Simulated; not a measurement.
# CoMn, PBE: a self-consistent calculation at fixed positions

Program: an electronic-structure code (development build), plane waves with its own PAW datasets. The cell is a known structure type with other elements put in, at an estimated volume. It was generated, and needn't be a real material.

## Input

Lengths are in Å, energies in eV and positions fractional. Keys for the starting density, mixing and convergence are left out.

```yaml
crystal:
  lattice:
    - [2.54243342, 0.0, 0.0]
    - [-1.27121671, 2.20181193, 0.0]
    - [0.0, 0.0, 4.11874214]
  atoms:
    - { symbol: Co, position: [0.333333333, 0.666666667, 0.25], spin: 1.66, spin_axis: [0.0, 0.0, 1.0] }
    - { symbol: Mn, position: [0.666666667, 0.333333333, 0.75], spin: 2.49, spin_axis: [0.86603, 0.0, 0.5] }
kpoints:
  mp_grid: { grid: [8, 8, 5], shift: [0.0, 0.0, 0.0] }
magnetization:
  noncollinear: true
  spin_orbit: false
scf:
  occupations: { method: fermi_dirac }
hamiltonian:
  pseudopotentials: { kind: paw }
  xc: pbe
basis:
  ecutwfc: 420
```

## Result

The moments were held by a constraint that the input above leaves out: spin_locking {"lock_directions": true}.

- Free energy: -9024.7923 eV per cell, -4512.3961 eV per atom (its zero depends on the PAW datasets)
- Energy extrapolated to zero smearing: -9024.7395 eV per cell
- Valence electrons: 32
- k-points at the start of the run: 30
- Spin: spinor wavefunctions, with every site's spin moment under 0.01 μB

Electrons near each atom are the smooth valence density's integral over a sphere (radii in Å: Co 1.39, Mn 1.40). The spheres may overlap, only waves up to 11 Å⁻¹ are summed, and the values aren't ionic charges.

| Atom | Electrons |
|---|---|
| Co 1 | 16.99 |
| Mn 2 | 14.90 |

Long-wave Fourier components of the smooth valence density, as its integral over the cell times exp(-iG·r), in electrons:

| h k l | d, Å | Re | Im |
|---|---|---|---|
| 0 0 1 | 4.119 | 0.00 | -2.15 |
| 0 1 0 | 2.202 | -9.22 | 1.87 |
| 1 0 0 | 2.202 | -9.22 | -1.87 |
| 1 -1 0 | 2.202 | -9.22 | 1.87 |
| 0 0 2 | 2.059 | -17.4 | 0.00 |
| 0 1 1 | 1.942 | 14.2 | 1.04 |
| 0 1 -1 | 1.942 | -14.2 | -1.04 |
| 1 0 1 | 1.942 | -14.2 | 1.04 |
| 1 0 -1 | 1.942 | 14.2 | -1.04 |
| 1 -1 1 | 1.942 | 14.2 | 1.04 |
| 1 -1 -1 | 1.942 | -14.2 | -1.04 |
| 0 1 2 | 1.504 | 6.14 | -1.63 |
| 0 1 -2 | 1.504 | 6.14 | -1.63 |
| 1 0 2 | 1.504 | 6.14 | 1.63 |
